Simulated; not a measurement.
# Ag2Be4, r2SCAN: a self-consistent calculation at fixed positions

Program: an electronic-structure code (development build), plane waves with its own PAW datasets. The cell is a crystal's, with a point defect. It was generated, and needn't be a real material.

## Input

Lengths are in Å, energies in eV and positions fractional. Keys for the starting density, mixing and convergence are left out.

```yaml
crystal:
  lattice:
    - [0.004043, 3.136382, 3.133934]
    - [3.1439, -0.002303, 3.14028]
    - [3.134887, 3.133716, 0.00671]
  atoms:
    - { symbol: Ag, position: [0.994521, 0.021279, 0.999028] }
    - { symbol: Be, position: [0.270351, 0.233152, 0.232366] }
    - { symbol: Ag, position: [0.607686, 0.629778, 0.668556] }
    - { symbol: Be, position: [0.125582, 0.639861, 0.61085] }
    - { symbol: Be, position: [0.623437, 0.627106, 0.143523] }
    - { symbol: Be, position: [0.62165, 0.132812, 0.629281] }
kpoints:
  mp_grid: { grid: [5, 5, 5], shift: [0.5, 0.5, 0.5] }
magnetization:
  spin_polarized: false
scf:
  occupations: { method: gaussian, width: 0.1736 }
  lower_state_search: "off"
hamiltonian:
  pseudopotentials: { kind: paw }
  xc: r2scan
basis:
  ecutwfc: 500
```

## Result

- Free energy: -15579.1224 eV per cell, -2596.5204 eV per atom (its zero depends on the PAW datasets)
- Energy extrapolated to zero smearing: -15579.1178 eV per cell
- Valence electrons: 46
- k-points at the start of the run: 63
- Spin: not polarised

Electrons near each atom are the smooth valence density's integral over a sphere (radii in Å: Ag 1.40, Be 1.31). The spheres may overlap, only waves up to 11 Å⁻¹ are summed, and the values aren't ionic charges.

| Atom | Electrons |
|---|---|
| Ag 1 | 18.49 |
| Be 2 | 1.80 |
| Ag 3 | 18.91 |
| Be 4 | 2.43 |
| Be 5 | 2.48 |
| Be 6 | 2.45 |

Long-wave Fourier components of the smooth valence density, as its integral over the cell times exp(-iG·r), in electrons:

| h k l | d, Å | Re | Im |
|---|---|---|---|
| 0 1 0 | 3.628 | 3.84 | 8.29 |
| 1 1 1 | 3.624 | 23.8 | 5.58 |
| 1 0 0 | 3.618 | 2.33 | 9.15 |
| 0 0 1 | 3.614 | 6.58 | 12.1 |
| 0 1 1 | 3.137 | 8.57 | -13.5 |
| 1 0 1 | 3.136 | 10.3 | -11.6 |
| 1 1 0 | 3.134 | 13.5 | -13.5 |
| 1 2 1 | 2.222 | 0.34 | -0.01 |
| 1 -1 0 | 2.220 | 18.7 | 2.85 |
| 2 1 1 | 2.217 | 0.38 | 0.25 |
| 0 1 -1 | 2.217 | 18.5 | 0.91 |
| 1 1 2 | 2.216 | 1.33 | 3.51 |
| 1 0 -1 | 2.213 | 18.2 | 3.76 |
| 0 2 1 | 1.895 | 14.2 | 1.27 |

This state isn't known to be the ground state.
